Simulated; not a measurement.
# Nb2S2C, a composed functional: a self-consistent calculation at fixed positions

Program: an electronic-structure code (development build), plane waves with its own PAW datasets. The cell is strained, with displaced atoms. It was generated, and needn't be a real material.

## Input

Lengths are in Å, energies in eV and positions fractional. Keys for the starting density, mixing and convergence are left out.

```yaml
crystal:
  lattice:
    - [1.683727, 2.915631, 0.004477]
    - [-1.679667, 2.913288, -0.015616]
    - [0.050742, -1.959646, 8.718481]
  atoms:
    - { symbol: Nb, position: [0.37753, 0.359056, 0.122317], spin: 0.7 }
    - { symbol: Nb, position: [0.63458, 0.611277, 0.875425], spin: 0.7 }
    - { symbol: S, position: [0.202962, 0.254887, 0.685589] }
    - { symbol: S, position: [0.750619, 0.773394, 0.312004] }
    - { symbol: C, position: [0.022012, 0.978083, 0.002607] }
  symmetry: { detect: false, time_reversal: true }
kpoints:
  mp_grid: { grid: [4, 4, 1], shift: [0, 0, 0] }
magnetization:
  spin_polarized: true
scf:
  occupations: { method: fermi_dirac, width: 0.0101 }
hamiltonian:
  pseudopotentials: { kind: paw }
  xc:
    exchange: pbe
    correlation: pbe
    exx: { coeff: 0.197, omega: 0.239 }
basis:
  ecutwfc: 420
```

## Result

The hybrid ran on the mesh above. Its free energy and density were then corrected to a 6×6×2 mesh, by adding the change that a PBE run showed between the two meshes.

- Free energy: -11167.9476 eV per cell, -2233.5895 eV per atom (its zero depends on the PAW datasets)
- Valence electrons: 42
- k-points at the start of the run: 10
- Spin: collinear
- Total spin moment of the cell: about 0.0 μB

Electrons near each atom are the smooth valence density's integral over a sphere (radii in Å: Nb 1.40, S 1.32, C 1.06). The spheres may overlap, only waves up to 11 Å⁻¹ are summed, and the values aren't ionic charges. The spin moments are the program's own, from other spheres that don't overlap.

| Atom | Electrons | Spin moment, μB |
|---|---|---|
| Nb 1 | 11.57 | 0.01 |
| Nb 2 | 11.53 | 0.02 |
| S 3 | 5.34 | 0.01 |
| S 4 | 5.33 | 0.02 |
| C 5 | 4.04 | 0.01 |

Long-wave Fourier components of the smooth valence density, as its integral over the cell times exp(-iG·r), in electrons:

| h k l | d, Å | Re | Im |
|---|---|---|---|
| 0 0 1 | 8.714 | 16.4 | 0.03 |
| 0 0 2 | 4.357 | -2.14 | -0.18 |
| 0 0 3 | 2.905 | -1.98 | -0.20 |
| 1 0 0 | 2.900 | -5.92 | 0.12 |
| 1 1 -1 | 2.898 | -6.07 | -0.37 |
| 0 1 0 | 2.889 | -6.45 | -0.55 |
| 0 1 -1 | 2.849 | -2.29 | 0.79 |
| 1 1 0 | 2.842 | -2.75 | -0.29 |
| 1 0 -1 | 2.840 | -2.17 | -0.93 |
| 1 0 1 | 2.671 | -6.03 | 0.59 |
| 1 1 -2 | 2.666 | -6.06 | -0.26 |
| 0 1 1 | 2.647 | -5.74 | -1.22 |
| 0 1 -2 | 2.557 | 12.0 | 0.71 |
| 1 1 1 | 2.542 | 11.3 | 0.56 |

This state isn't known to be the ground state.
